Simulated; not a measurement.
# Te5Ru5, a composed functional: a self-consistent calculation at fixed positions

Program: an electronic-structure code (development build), plane waves with its own PAW datasets. The system is an isolated atom, molecule or cluster in a periodic box.

## Input

Lengths are in Å, energies in eV and positions fractional. Keys for the starting density, mixing and convergence are left out.

```yaml
crystal:
  lattice:
    - [16.939441, 0.0, 0.0]
    - [0.0, 16.939441, 0.0]
    - [0.0, 0.0, 16.939441]
  atoms:
    - { symbol: Te, position: [0.5, 0.5, 0.5] }
    - { symbol: Ru, position: [0.639577455, 0.5, 0.444353939], spin: -0.73 }
    - { symbol: Ru, position: [0.550331663, 0.391456224, 0.59430543], spin: 0.73 }
    - { symbol: Te, position: [0.689909118, 0.391456224, 0.538659369] }
    - { symbol: Ru, position: [0.550331663, 0.608543776, 0.59430543], spin: 0.73 }
    - { symbol: Te, position: [0.689909118, 0.608543776, 0.538659369] }
    - { symbol: Ru, position: [0.639577455, 0.282912448, 0.444353939], spin: -0.73 }
    - { symbol: Ru, position: [0.639577455, 0.717087552, 0.444353939], spin: -0.73 }
    - { symbol: Te, position: [0.5, 0.282912448, 0.5] }
    - { symbol: Te, position: [0.5, 0.717087552, 0.5] }
kpoints:
  mp_grid: { grid: [1, 1, 1], shift: [0.0, 0.0, 0.0] }
magnetization:
  spin_polarized: true
scf:
  occupations: { method: fermi_dirac, width: 0.0331 }
  lower_state_search: "off"
hamiltonian:
  pseudopotentials: { kind: paw }
  xc: { exchange: { rpw86: 0.54, b88: 0.46 }, correlation: pbesol }
basis:
  ecutwfc: 420
```

## Result

- Free energy: -64712.8458 eV per cell, -6471.2846 eV per atom (its zero depends on the PAW datasets)
- Valence electrons: 160
- Spin: collinear
- Total spin moment of the cell: about -2.0 μB

Electrons near each atom are the smooth valence density's integral over a sphere (radii in Å: Te 1.40, Ru 1.40). The spheres may overlap, only waves up to 11 Å⁻¹ are summed, and the values aren't ionic charges. The spin moments are the program's own, from other spheres that don't overlap.

| Atom | Electrons | Spin moment, μB |
|---|---|---|
| Te 1 | 14.19 | 0.00 |
| Ru 2 | 15.01 | 0.81 |
| Ru 3 | 15.02 | 0.30 |
| Te 4 | 14.20 | 0.01 |
| Ru 5 | 15.02 | 0.30 |
| Te 6 | 14.20 | 0.01 |
| Ru 7 | 14.83 | -1.43 |
| Ru 8 | 14.83 | -1.43 |
| Te 9 | 14.11 | -0.03 |
| Te 10 | 14.11 | -0.03 |

Long-wave Fourier components of the smooth valence density, as its integral over the cell times exp(-iG·r), in electrons:

| h k l | d, Å | Re | Im |
|---|---|---|---|
| 0 0 1 | 16.939 | -148 | 9.00 |
| 0 1 0 | 16.939 | -93.0 | 0.00 |
| 1 0 0 | 16.939 | -119 | 75.1 |
| 0 1 1 | 11.978 | 85.2 | -11.6 |
| 0 1 -1 | 11.978 | 85.2 | 11.6 |
| 1 0 1 | 11.978 | 109 | -78.0 |
| 1 0 -1 | 11.978 | 109 | -60.1 |
| 1 1 0 | 11.978 | 67.1 | -46.4 |
| 1 -1 0 | 11.978 | 67.1 | -46.4 |
| 1 1 1 | 9.780 | -57.4 | 52.5 |
| 1 1 -1 | 9.780 | -64.7 | 32.8 |
| 1 -1 1 | 9.780 | -57.4 | 52.5 |
| 1 -1 -1 | 9.780 | -64.7 | 32.8 |
| 0 0 2 | 8.470 | 116 | -12.8 |

A later search on this cell and these settings reached a state 1.1 meV per atom lower, so the state above isn't the ground state.
